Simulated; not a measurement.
# Na2O2Hg, PBE: a self-consistent calculation at fixed positions

Program: an electronic-structure code (development build), plane waves with its own PAW datasets. The cell matches entry 1537427 of the Crystallography Open Database, at 0.974 times its volume per atom.

## Input

Lengths are in Å, energies in eV and positions fractional. Keys for the starting density, mixing and convergence are left out.

```yaml
crystal:
  lattice:
    - [0.0, 3.390206, 0.0]
    - [3.390206, 0.0, 0.0]
    - [1.695103, 1.695103, -6.601979]
  atoms:
    - { symbol: Na, position: [0.325, 0.325, 0.35] }
    - { symbol: Na, position: [0.675, 0.675, 0.65] }
    - { symbol: O, position: [0.147, 0.147, 0.706] }
    - { symbol: O, position: [0.853, 0.853, 0.294] }
    - { symbol: Hg, position: [0.0, 0.0, 0.0] }
kpoints:
  mp_grid: { grid: [6, 6, 3], shift: [0.5, 0.5, 0.0] }
magnetization:
  spin_polarized: false
scf:
  occupations: { method: fermi_dirac }
  lower_state_search: "off"
hamiltonian:
  pseudopotentials: { kind: paw }
  xc: pbe
basis:
  ecutwfc: 420
```

## Result

- Free energy: -17921.5316 eV per cell, -3584.3063 eV per atom (its zero depends on the PAW datasets)
- Energy extrapolated to zero smearing: -17921.5316 eV per cell
- Valence electrons: 50
- k-points at the start of the run: 33
- Spin: not polarised

Electrons near each atom are the smooth valence density's integral over a sphere (radii in Å: Na 1.40, O 0.95, Hg 1.40). The spheres may overlap, only waves up to 11 Å⁻¹ are summed, and the values aren't ionic charges.

| Atom | Electrons |
|---|---|
| Na 1 | 8.41 |
| Na 2 | 8.41 |
| O 3 | 5.65 |
| O 4 | 5.65 |
| Hg 5 | 18.97 |

Long-wave Fourier components of the smooth valence density, as its integral over the cell times exp(-iG·r), in electrons:

| h k l | d, Å | Re | Im |
|---|---|---|---|
| 0 0 1 | 6.602 | 4.95 | 0.00 |
| 0 0 2 | 3.301 | 0.80 | 0.00 |
| 0 1 0 | 3.284 | 12.8 | 0.00 |
| 0 1 1 | 3.284 | 12.8 | 0.00 |
| 1 0 0 | 3.284 | 12.8 | 0.00 |
| 1 0 1 | 3.284 | 12.8 | 0.00 |
| 0 1 2 | 2.686 | 16.1 | 0.00 |
| 0 1 -1 | 2.686 | 16.1 | 0.00 |
| 1 0 2 | 2.686 | 16.1 | 0.00 |
| 1 0 -1 | 2.686 | 16.1 | 0.00 |
| 1 1 1 | 2.397 | 29.3 | 0.00 |
| 1 -1 0 | 2.397 | 29.3 | 0.00 |
| 1 1 0 | 2.253 | 0.46 | 0.00 |
| 1 1 2 | 2.253 | 0.46 | 0.00 |

This state isn't known to be the ground state.
